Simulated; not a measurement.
# Br8AuIn2, r2SCAN: a self-consistent calculation at fixed positions

Program: an electronic-structure code (development build), plane waves with its own PAW datasets. The cell is disordered. It was generated, and needn't be a real material.

## Input

Lengths are in Å, energies in eV and positions fractional. Keys for the starting density, mixing and convergence are left out.

```yaml
crystal:
  lattice:
    - [9.075378, 0.081609, 0.50052]
    - [-0.030614, 6.788183, 0.105202]
    - [-1.021609, 0.502129, 6.490058]
  atoms:
    - { symbol: Br, position: [0.257668, 0.845406, 0.500593] }
    - { symbol: Br, position: [0.998596, 0.050346, 0.109488] }
    - { symbol: Br, position: [0.485513, 0.748386, 0.185398] }
    - { symbol: Br, position: [0.018117, 0.160739, 0.623412] }
    - { symbol: Br, position: [0.760363, 0.51211, 0.036242] }
    - { symbol: Br, position: [0.441392, 0.465457, 0.788714] }
    - { symbol: Au, position: [0.266757, 0.373293, 0.33355] }
    - { symbol: Br, position: [0.573464, 0.944207, 0.756263] }
    - { symbol: Br, position: [0.606166, 0.178026, 0.316627] }
    - { symbol: In, position: [0.823027, 0.76263, 0.462056] }
    - { symbol: In, position: [0.09035, 0.582343, 0.86817] }
kpoints:
  mp_grid: { grid: [2, 3, 3], shift: [0.5, 0.0, 0.0] }
magnetization:
  spin_polarized: false
scf:
  occupations: { method: fermi_dirac, width: 0.0338 }
  lower_state_search: "off"
hamiltonian:
  pseudopotentials: { kind: paw }
  xc: r2scan
basis:
  ecutwfc: 500
```

## Result

- Free energy: -46727.3972 eV per cell, -4247.9452 eV per atom (its zero depends on the PAW datasets)
- Energy extrapolated to zero smearing: -46727.3705 eV per cell
- Valence electrons: 101
- k-points at the start of the run: 9
- Spin: not polarised

Electrons near each atom are the smooth valence density's integral over a sphere (radii in Å: Br 1.40, Au 1.40, In 1.40). The spheres may overlap, only waves up to 11 Å⁻¹ are summed, and the values aren't ionic charges.

| Atom | Electrons |
|---|---|
| Br 1 | 5.83 |
| Br 2 | 5.86 |
| Br 3 | 5.81 |
| Br 4 | 5.88 |
| Br 5 | 5.87 |
| Br 6 | 5.85 |
| Au 7 | 17.43 |
| Br 8 | 5.80 |
| Br 9 | 5.81 |
| In 10 | 11.14 |
| In 11 | 11.11 |

Long-wave Fourier components of the smooth valence density, as its integral over the cell times exp(-iG·r), in electrons:

| h k l | d, Å | Re | Im |
|---|---|---|---|
| 1 0 0 | 9.043 | 3.28 | -10.2 |
| 0 1 0 | 6.759 | -12.3 | 4.28 |
| 0 0 1 | 6.528 | -9.98 | -9.11 |
| 1 0 -1 | 5.566 | 5.24 | -1.97 |
| 1 1 0 | 5.453 | -12.4 | 15.6 |
| 1 -1 0 | 5.376 | 12.2 | 11.9 |
| 1 0 1 | 5.056 | -2.30 | 9.87 |
| 0 1 1 | 4.931 | -18.0 | 1.57 |
| 2 0 0 | 4.522 | -4.63 | -2.01 |
| 0 1 -1 | 4.491 | 0.41 | -0.05 |
| 1 -1 -1 | 4.453 | -15.8 | 13.2 |
| 1 1 1 | 4.215 | 10.5 | -3.92 |
| 1 1 -1 | 4.155 | 4.95 | -10.7 |
| 2 0 -1 | 3.906 | 8.50 | -28.4 |

This state isn't known to be the ground state.
